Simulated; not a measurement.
# Ru2LiO6Au3, PBEsol with spin-orbit coupling: a self-consistent calculation at fixed positions

Program: an electronic-structure code (development build), plane waves with its own PAW datasets. The cell is a known structure type with other elements put in, then strained and with its atoms displaced. It was generated, and needn't be a real material.

## Input

Lengths are in Å, energies in eV and positions fractional. Keys for the starting density, mixing and convergence are left out.

```yaml
crystal:
  lattice:
    - [2.272536, 4.307879, -0.00068]
    - [2.631677, -4.515595, -0.023493]
    - [1.688116, -0.086131, -6.147477]
  atoms:
    - { symbol: Ru, position: [0.345582, 0.656757, 0.994434] }
    - { symbol: Ru, position: [0.727692, 0.371519, 0.983992] }
    - { symbol: Li, position: [0.979619, 0.010722, 0.006095] }
    - { symbol: O, position: [0.381384, 0.408339, 0.858241] }
    - { symbol: O, position: [0.603764, 0.596481, 0.145602] }
    - { symbol: O, position: [0.754469, 0.110997, 0.813737] }
    - { symbol: O, position: [0.946321, 0.297766, 0.160537] }
    - { symbol: O, position: [0.296115, 0.961807, 0.154643] }
    - { symbol: O, position: [0.057311, 0.707063, 0.871632] }
    - { symbol: Au, position: [0.841597, 0.133836, 0.50026] }
    - { symbol: Au, position: [0.15182, 0.815662, 0.494305] }
    - { symbol: Au, position: [0.471457, 0.466846, 0.520236] }
kpoints:
  mp_grid: { grid: [5, 4, 3], shift: [0.0, 0.5, 0.0] }
magnetization:
  noncollinear: true
  spin_orbit: true
scf:
  occupations: { method: fermi_dirac, width: 0.1076 }
hamiltonian:
  pseudopotentials: { kind: paw_fr }
  xc: pbesol
basis:
  ecutwfc: 420
```

## Result

- Free energy: -54324.2442 eV per cell, -4527.0203 eV per atom (its zero depends on the PAW datasets)
- Energy extrapolated to zero smearing: -54324.1093 eV per cell
- Valence electrons: 128
- k-points at the start of the run: 30
- Spin: spinor wavefunctions, with every site's spin moment under 0.01 μB

Electrons near each atom are the smooth valence density's integral over a sphere (radii in Å: Ru 1.40, Li 1.40, O 0.95, Au 1.40). The spheres may overlap, only waves up to 11 Å⁻¹ are summed, and the values aren't ionic charges.

| Atom | Electrons |
|---|---|
| Ru 1 | 17.08 |
| Ru 2 | 17.39 |
| Li 3 | 4.33 |
| O 4 | 5.88 |
| O 5 | 5.82 |
| O 6 | 5.76 |
| O 7 | 5.91 |
| O 8 | 5.67 |
| O 9 | 6.15 |
| Au 10 | 18.05 |
| Au 11 | 17.87 |
| Au 12 | 17.89 |

Long-wave Fourier components of the smooth valence density, as its integral over the cell times exp(-iG·r), in electrons:

| h k l | d, Å | Re | Im |
|---|---|---|---|
| 0 0 1 | 6.139 | -0.78 | 3.01 |
| 1 -1 0 | 4.400 | -8.25 | 3.52 |
| 0 1 0 | 4.297 | -13.9 | -1.22 |
| 1 0 0 | 4.024 | -3.63 | -0.37 |
| 0 1 1 | 4.018 | -14.0 | -1.39 |
| 1 0 1 | 3.783 | -9.31 | 1.35 |
| 1 -1 -1 | 3.584 | -10.1 | -0.70 |
| 1 -1 1 | 3.569 | -13.2 | 0.38 |
| 0 1 -1 | 3.171 | -15.9 | 4.41 |
| 0 0 2 | 3.070 | 47.7 | -0.28 |
| 1 0 -1 | 3.062 | -4.84 | 3.60 |
| 0 1 2 | 2.854 | -10.3 | 3.28 |
| 1 0 2 | 2.762 | -2.39 | 1.99 |
| 1 -2 0 | 2.583 | -29.0 | 5.00 |

This state isn't known to be the ground state.
